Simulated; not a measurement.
# P4AlMn, PBE: a self-consistent calculation at fixed positions

Program: an electronic-structure code (development build), plane waves with its own PAW datasets. The system is an isolated atom, molecule or cluster in a periodic box.

## Input

Lengths are in Å, energies in eV and positions fractional. Keys for the starting density, mixing and convergence are left out.

```yaml
crystal:
  lattice:
    - [10.588764, 0.0, 0.0]
    - [0.0, 12.442667, 0.0]
    - [0.0, 0.0, 12.565878]
  atoms:
    - { symbol: P, position: [0.537430767, 0.53573565, 0.572705077] }
    - { symbol: Al, position: [0.567854444, 0.425017052, 0.461424224] }
    - { symbol: P, position: [0.608686938, 0.333009129, 0.572422878] }
    - { symbol: Mn, position: [0.453026361, 0.666990871, 0.670256118] }
    - { symbol: P, position: [0.391313062, 0.367812718, 0.476785374] }
    - { symbol: P, position: [0.50890941, 0.520860715, 0.329743882] }
kpoints:
  mp_grid: { grid: [1, 1, 1], shift: [0.0, 0.0, 0.0] }
magnetization:
  spin_polarized: false
scf:
  occupations: { method: fermi_dirac }
  lower_state_search: "off"
hamiltonian:
  pseudopotentials: { kind: paw }
  xc: pbe
basis:
  ecutwfc: 420
```

## Result

- Free energy: -7443.8503 eV per cell, -1240.6417 eV per atom (its zero depends on the PAW datasets)
- Energy extrapolated to zero smearing: -7443.5390 eV per cell
- Valence electrons: 38
- k-points at the start of the run: 1
- Spin: not polarised

Electrons near each atom are the smooth valence density's integral over a sphere (radii in Å: P 1.39, Al 1.40, Mn 1.40). The spheres may overlap, only waves up to 11 Å⁻¹ are summed, and the values aren't ionic charges.

| Atom | Electrons |
|---|---|
| P 1 | 4.58 |
| Al 2 | 3.96 |
| P 3 | 4.49 |
| Mn 4 | 14.02 |
| P 5 | 4.26 |
| P 6 | 4.14 |

Long-wave Fourier components of the smooth valence density, as its integral over the cell times exp(-iG·r), in electrons:

| h k l | d, Å | Re | Im |
|---|---|---|---|
| 0 0 1 | 12.566 | -25.1 | 11.3 |
| 0 1 0 | 12.443 | -24.6 | 5.33 |
| 1 0 0 | 10.589 | -32.4 | -1.74 |
| 0 1 1 | 8.841 | 6.96 | -3.59 |
| 0 1 -1 | 8.841 | 26.1 | 4.98 |
| 1 0 1 | 8.097 | 22.7 | -9.99 |
| 1 0 -1 | 8.097 | 19.0 | 10.5 |
| 1 1 0 | 8.064 | 25.1 | -6.17 |
| 1 -1 0 | 8.064 | 17.1 | 7.10 |
| 1 1 1 | 6.787 | -7.62 | 8.92 |
| 1 1 -1 | 6.787 | -24.1 | -6.86 |
| 1 -1 1 | 6.787 | -21.9 | -0.81 |
| 1 -1 -1 | 6.787 | -1.94 | -0.60 |
| 0 0 2 | 6.283 | 1.14 | -12.3 |

This state isn't known to be the ground state.
